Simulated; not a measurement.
# Yb4Sn2, a composed functional: a self-consistent calculation at fixed positions

Program: an electronic-structure code (development build), plane waves with its own PAW datasets. The cell matches entry 1527908 of the Crystallography Open Database, at 1.003 times its volume per atom.

## Input

Lengths are in Å, energies in eV and positions fractional. Keys for the starting density, mixing and convergence are left out.

```yaml
crystal:
  lattice:
    - [5.37587231, 0.0, 0.0]
    - [-2.68793615, 4.65563954, 0.0]
    - [0.0, 0.0, 7.0694072]
  atoms:
    - { symbol: Yb, position: [0.0, 0.0, 0.0] }
    - { symbol: Yb, position: [0.0, 0.0, 0.5] }
    - { symbol: Yb, position: [0.3333, 0.6667, 0.75] }
    - { symbol: Yb, position: [0.6666, 0.3333, 0.25] }
    - { symbol: Sn, position: [0.3333, 0.6667, 0.25] }
    - { symbol: Sn, position: [0.6666, 0.3333, 0.75] }
kpoints:
  mp_grid: { grid: [2, 2, 2], shift: [0, 0, 0] }
magnetization:
  spin_polarized: false
scf:
  occupations: { method: fermi_dirac, width: 0.056 }
hamiltonian:
  pseudopotentials: { kind: paw }
  xc:
    exchange: hjs_pbesol
    correlation: pbesol
    exx: { coeff: 0.276, omega: 0.233 }
basis:
  ecutwfc: 420
```

## Result

The hybrid ran on the mesh above. Its free energy and density were then corrected to a 4×4×3 mesh, by adding the change that a PBEsol run showed between the two meshes.

- Free energy: -66793.8351 eV per cell, -11132.3058 eV per atom (its zero depends on the PAW datasets)
- Valence electrons: 124
- k-points at the start of the run: 6
- Spin: not polarised

Electrons near each atom are the smooth valence density's integral over a sphere (radii in Å: Yb 1.40, Sn 1.40). The spheres may overlap, only waves up to 11 Å⁻¹ are summed, and the values aren't ionic charges.

| Atom | Electrons |
|---|---|
| Yb 1 | 22.07 |
| Yb 2 | 22.07 |
| Yb 3 | 22.14 |
| Yb 4 | 22.14 |
| Sn 5 | 12.34 |
| Sn 6 | 12.34 |

Long-wave Fourier components of the smooth valence density, as its integral over the cell times exp(-iG·r), in electrons:

| h k l | d, Å | Re | Im |
|---|---|---|---|
| 1 0 0 | 4.656 | 8.93 | -0.01 |
| 1 -1 0 | 4.656 | 8.93 | -0.01 |
| 0 1 0 | 4.656 | 8.94 | 0.00 |
| 1 0 1 | 3.888 | 15.2 | 0.00 |
| 1 0 -1 | 3.888 | -15.2 | 0.00 |
| 1 -1 1 | 3.888 | -15.2 | 0.00 |
| 1 -1 -1 | 3.888 | 15.2 | 0.00 |
| 0 1 1 | 3.888 | -15.2 | 0.00 |
| 0 1 -1 | 3.888 | 15.2 | 0.00 |
| 0 0 2 | 3.535 | -18.7 | 0.00 |
| 1 0 2 | 2.815 | 55.5 | 0.01 |
| 1 0 -2 | 2.815 | 55.5 | 0.01 |
| 1 -1 2 | 2.815 | 55.5 | 0.01 |
| 1 -1 -2 | 2.815 | 55.5 | 0.01 |

This state isn't known to be the ground state.
